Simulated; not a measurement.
# LaRhAl4B2, r2SCAN: a self-consistent calculation at fixed positions

Program: an electronic-structure code (development build), plane waves with its own PAW datasets. The cell is a known structure type with other elements put in, at an estimated volume. It was generated, and needn't be a real material.

## Input

Lengths are in Å, energies in eV and positions fractional. Keys for the starting density, mixing and convergence are left out.

```yaml
crystal:
  lattice:
    - [3.938939, 0.0, 0.0]
    - [0.0, 3.938939, 0.0]
    - [0.0, 0.0, 7.818455]
  atoms:
    - { symbol: La, position: [0.0, 0.0, 0.5] }
    - { symbol: Rh, position: [0.0, 0.0, 0.0] }
    - { symbol: Al, position: [0.0, 0.5, 0.168] }
    - { symbol: Al, position: [0.5, 0.0, 0.168] }
    - { symbol: Al, position: [0.0, 0.5, 0.832] }
    - { symbol: Al, position: [0.5, 0.0, 0.832] }
    - { symbol: B, position: [0.5, 0.5, 0.3574] }
    - { symbol: B, position: [0.5, 0.5, 0.6426] }
kpoints:
  mp_grid: { grid: [5, 5, 3], shift: [0.0, 0.0, 0.5] }
magnetization:
  spin_polarized: false
scf:
  occupations: { method: fermi_dirac, width: 0.0739 }
  lower_state_search: "off"
hamiltonian:
  pseudopotentials: { kind: paw }
  xc: r2scan
basis:
  ecutwfc: 500
```

## Result

- Free energy: -15157.9047 eV per cell, -1894.7381 eV per atom (its zero depends on the PAW datasets)
- Energy extrapolated to zero smearing: -15157.8808 eV per cell
- Valence electrons: 46
- k-points at the start of the run: 12
- Spin: not polarised

Electrons near each atom are the smooth valence density's integral over a sphere (radii in Å: La 1.40, Rh 1.40, Al 1.40, B 1.15). The spheres may overlap, only waves up to 11 Å⁻¹ are summed, and the values aren't ionic charges.

| Atom | Electrons |
|---|---|
| La 1 | 8.25 |
| Rh 2 | 17.16 |
| Al 3 | 2.55 |
| Al 4 | 2.55 |
| Al 5 | 2.55 |
| Al 6 | 2.55 |
| B 7 | 2.54 |
| B 8 | 2.54 |

Long-wave Fourier components of the smooth valence density, as its integral over the cell times exp(-iG·r), in electrons:

| h k l | d, Å | Re | Im |
|---|---|---|---|
| 0 0 1 | 7.819 | 7.88 | 0.00 |
| 0 1 0 | 3.939 | 15.0 | 0.00 |
| 1 0 0 | 3.939 | 15.0 | 0.00 |
| 0 0 2 | 3.909 | 15.5 | 0.00 |
| 0 1 1 | 3.518 | 9.26 | 0.00 |
| 0 1 -1 | 3.518 | 9.26 | 0.00 |
| 1 0 1 | 3.518 | 9.26 | 0.00 |
| 1 0 -1 | 3.518 | 9.26 | 0.00 |
| 1 1 0 | 2.785 | 14.5 | 0.00 |
| 1 -1 0 | 2.785 | 14.5 | 0.00 |
| 0 1 2 | 2.775 | 14.0 | 0.00 |
| 0 1 -2 | 2.775 | 14.0 | 0.00 |
| 1 0 2 | 2.775 | 14.0 | 0.00 |
| 1 0 -2 | 2.775 | 14.0 | 0.00 |

This state isn't known to be the ground state.
